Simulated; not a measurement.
# O6WBa2Ni, PBE: a self-consistent calculation at fixed positions

Program: an electronic-structure code (development build), plane waves with its own PAW datasets. The cell is strained, with displaced atoms. It was generated, and needn't be a real material.

## Input

Lengths are in Å, energies in eV and positions fractional. Keys for the starting density, mixing and convergence are left out.

```yaml
crystal:
  lattice:
    - [0.004155, 4.134647, 4.149185]
    - [4.113192, 0.01087, 4.142469]
    - [4.123628, 4.138368, 0.000434]
  atoms:
    - { symbol: O, position: [0.778608, 0.2223, 0.225721] }
    - { symbol: O, position: [0.226634, 0.765513, 0.240905] }
    - { symbol: O, position: [0.233829, 0.764308, 0.767831] }
    - { symbol: O, position: [0.764389, 0.228878, 0.773102] }
    - { symbol: O, position: [0.237696, 0.236805, 0.752336] }
    - { symbol: O, position: [0.774826, 0.755147, 0.235845] }
    - { symbol: W, position: [0.988085, 0.996799, 0.008428] }
    - { symbol: Ba, position: [0.25482, 0.242304, 0.259219] }
    - { symbol: Ba, position: [0.738564, 0.758255, 0.74271] }
    - { symbol: Ni, position: [0.500772, 0.486959, 0.5012] }
kpoints:
  mp_grid: { grid: [4, 4, 4], shift: [0.5, 0.5, 0.5] }
magnetization:
  spin_polarized: false
scf:
  occupations: { method: fermi_dirac }
  lower_state_search: "off"
hamiltonian:
  pseudopotentials: { kind: paw }
  xc: pbe
basis:
  ecutwfc: 420
```

## Result

- Free energy: -31535.2280 eV per cell, -3153.5228 eV per atom (its zero depends on the PAW datasets)
- Energy extrapolated to zero smearing: -31535.1451 eV per cell
- Valence electrons: 88
- k-points at the start of the run: 32
- Spin: not polarised

Electrons near each atom are the smooth valence density's integral over a sphere (radii in Å: O 0.95, W 1.40, Ba 1.40, Ni 1.38). The spheres may overlap, only waves up to 11 Å⁻¹ are summed, and the values aren't ionic charges.

| Atom | Electrons |
|---|---|
| O 1 | 5.76 |
| O 2 | 5.68 |
| O 3 | 5.68 |
| O 4 | 5.71 |
| O 5 | 5.65 |
| O 6 | 5.71 |
| W 7 | 13.61 |
| Ba 8 | 7.37 |
| Ba 9 | 7.37 |
| Ni 10 | 17.17 |

Long-wave Fourier components of the smooth valence density, as its integral over the cell times exp(-iG·r), in electrons:

| h k l | d, Å | Re | Im |
|---|---|---|---|
| 1 1 1 | 4.776 | -0.99 | -0.60 |
| 0 0 1 | 4.775 | -3.06 | -0.36 |
| 1 0 0 | 4.769 | -2.08 | 0.66 |
| 0 1 0 | 4.759 | -1.52 | -0.96 |
| 1 1 0 | 4.146 | 24.3 | 2.53 |
| 1 0 1 | 4.131 | 24.5 | -0.20 |
| 0 1 1 | 4.116 | 24.5 | 0.65 |
| 2 1 1 | 2.929 | 18.3 | 1.65 |
| 0 1 -1 | 2.924 | 18.1 | 1.50 |
| 1 0 -1 | 2.923 | 18.3 | 2.93 |
| 1 1 2 | 2.921 | 18.3 | 1.32 |
| 1 2 1 | 2.919 | 18.2 | 1.71 |
| 1 -1 0 | 2.911 | 18.3 | -0.60 |
| 2 1 0 | 2.499 | -6.57 | 0.28 |

This state isn't known to be the ground state.
